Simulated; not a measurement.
# ZrRu, a composed functional: a self-consistent calculation at fixed positions

Program: an electronic-structure code (development build), plane waves with its own PAW datasets. The cell is a known structure type with other elements put in, at an estimated volume. It was generated, and needn't be a real material.

## Input

Lengths are in Å, energies in eV and positions fractional. Keys for the starting density, mixing and convergence are left out.

```yaml
crystal:
  lattice:
    - [3.208524, 0.0, 0.0]
    - [0.0, 3.208524, 0.0]
    - [0.0, 0.0, 3.208524]
  atoms:
    - { symbol: Zr, position: [0.5, 0.5, 0.5] }
    - { symbol: Ru, position: [0.0, 0.0, 0.0] }
kpoints:
  mp_grid: { grid: [4, 4, 4], shift: [0, 0, 0] }
magnetization:
  spin_polarized: false
scf:
  occupations: { method: fermi_dirac }
hamiltonian:
  pseudopotentials: { kind: paw }
  xc:
    exchange: pbe
    correlation: pbe
    exx: { coeff: 0.279, omega: 0.115 }
basis:
  ecutwfc: 420
```

## Result

The hybrid ran on the mesh above. Its free energy and density were then corrected to a 6×6×6 mesh, by adding the change that a PBE run showed between the two meshes.

- Free energy: -10068.6359 eV per cell, -5034.3180 eV per atom (its zero depends on the PAW datasets)
- Valence electrons: 28
- k-points at the start of the run: 10
- Spin: not polarised

Electrons near each atom are the smooth valence density's integral over a sphere (radii in Å: Zr 1.40, Ru 1.40). The spheres may overlap, only waves up to 11 Å⁻¹ are summed, and the values aren't ionic charges.

| Atom | Electrons |
|---|---|
| Zr 1 | 10.21 |
| Ru 2 | 15.36 |

Long-wave Fourier components of the smooth valence density, as its integral over the cell times exp(-iG·r), in electrons:

| h k l | d, Å | Re | Im |
|---|---|---|---|
| 0 0 1 | 3.208 | 3.92 | 0.00 |
| 0 1 0 | 3.208 | 3.92 | 0.00 |
| 1 0 0 | 3.208 | 3.92 | 0.00 |
| 0 1 1 | 2.269 | 10.9 | 0.00 |
| 0 1 -1 | 2.269 | 10.9 | 0.00 |
| 1 0 1 | 2.269 | 10.9 | 0.00 |
| 1 0 -1 | 2.269 | 10.9 | 0.00 |
| 1 1 0 | 2.269 | 10.9 | 0.00 |
| 1 -1 0 | 2.269 | 10.9 | 0.00 |
| 1 1 1 | 1.852 | 2.27 | 0.00 |
| 1 1 -1 | 1.852 | 2.27 | 0.00 |
| 1 -1 1 | 1.852 | 2.27 | 0.00 |
| 1 -1 -1 | 1.852 | 2.27 | 0.00 |
| 0 0 2 | 1.604 | 5.40 | 0.00 |

This state isn't known to be the ground state.
